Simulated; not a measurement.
# Ta2SbO2, r2SCAN: a self-consistent calculation at fixed positions

Program: an electronic-structure code (development build), plane waves with its own PAW datasets. The cell is a known structure type with other elements put in, then strained and with its atoms displaced. It was generated, and needn't be a real material.

## Input

Lengths are in Å, energies in eV and positions fractional. Keys for the starting density, mixing and convergence are left out.

```yaml
crystal:
  lattice:
    - [0.024777, 3.523561, -0.012467]
    - [3.455614, 0.024777, -0.012047]
    - [1.76148, 1.796195, -6.026953]
  atoms:
    - { symbol: Ta, position: [0.32956, 0.323316, 0.344661] }
    - { symbol: Ta, position: [0.697611, 0.649987, 0.652315] }
    - { symbol: Sb, position: [0.015423, 0.013794, 0.957244] }
    - { symbol: O, position: [0.13054, 0.126822, 0.697404] }
    - { symbol: O, position: [0.932426, 0.857356, 0.291434] }
kpoints:
  mp_grid: { grid: [5, 5, 3], shift: [0.0, 0.0, 0.0] }
magnetization:
  spin_polarized: false
scf:
  occupations: { method: fermi_dirac }
  lower_state_search: "off"
hamiltonian:
  pseudopotentials: { kind: paw }
  xc: r2scan
basis:
  ecutwfc: 500
```

## Result

- Free energy: -27515.1784 eV per cell, -5503.0357 eV per atom (its zero depends on the PAW datasets)
- Energy extrapolated to zero smearing: -27515.1271 eV per cell
- Valence electrons: 53
- k-points at the start of the run: 38
- Spin: not polarised

Electrons near each atom are the smooth valence density's integral over a sphere (radii in Å: Ta 1.40, Sb 1.40, O 0.95). The spheres may overlap, only waves up to 11 Å⁻¹ are summed, and the values aren't ionic charges.

| Atom | Electrons |
|---|---|
| Ta 1 | 11.04 |
| Ta 2 | 11.16 |
| Sb 3 | 14.62 |
| O 4 | 6.20 |
| O 5 | 5.76 |

Long-wave Fourier components of the smooth valence density, as its integral over the cell times exp(-iG·r), in electrons:

| h k l | d, Å | Re | Im |
|---|---|---|---|
| 0 0 1 | 6.014 | -3.06 | 3.18 |
| 1 0 1 | 3.388 | 4.72 | 1.70 |
| 1 0 0 | 3.375 | 11.1 | -1.87 |
| 0 1 1 | 3.327 | 8.37 | 1.52 |
| 0 1 0 | 3.315 | 8.11 | -1.11 |
| 0 0 2 | 3.007 | -3.88 | 3.99 |
| 1 0 2 | 2.656 | 10.3 | 3.67 |
| 1 0 -1 | 2.637 | 11.9 | -2.31 |
| 0 1 2 | 2.627 | 10.1 | 3.55 |
| 0 1 -1 | 2.608 | 10.9 | -1.96 |
| 1 1 1 | 2.485 | 24.5 | -0.05 |
| 1 -1 0 | 2.450 | 24.2 | -3.52 |
| 1 1 2 | 2.304 | -3.07 | 2.71 |
| 1 1 0 | 2.288 | 2.33 | -1.41 |

This state isn't known to be the ground state.
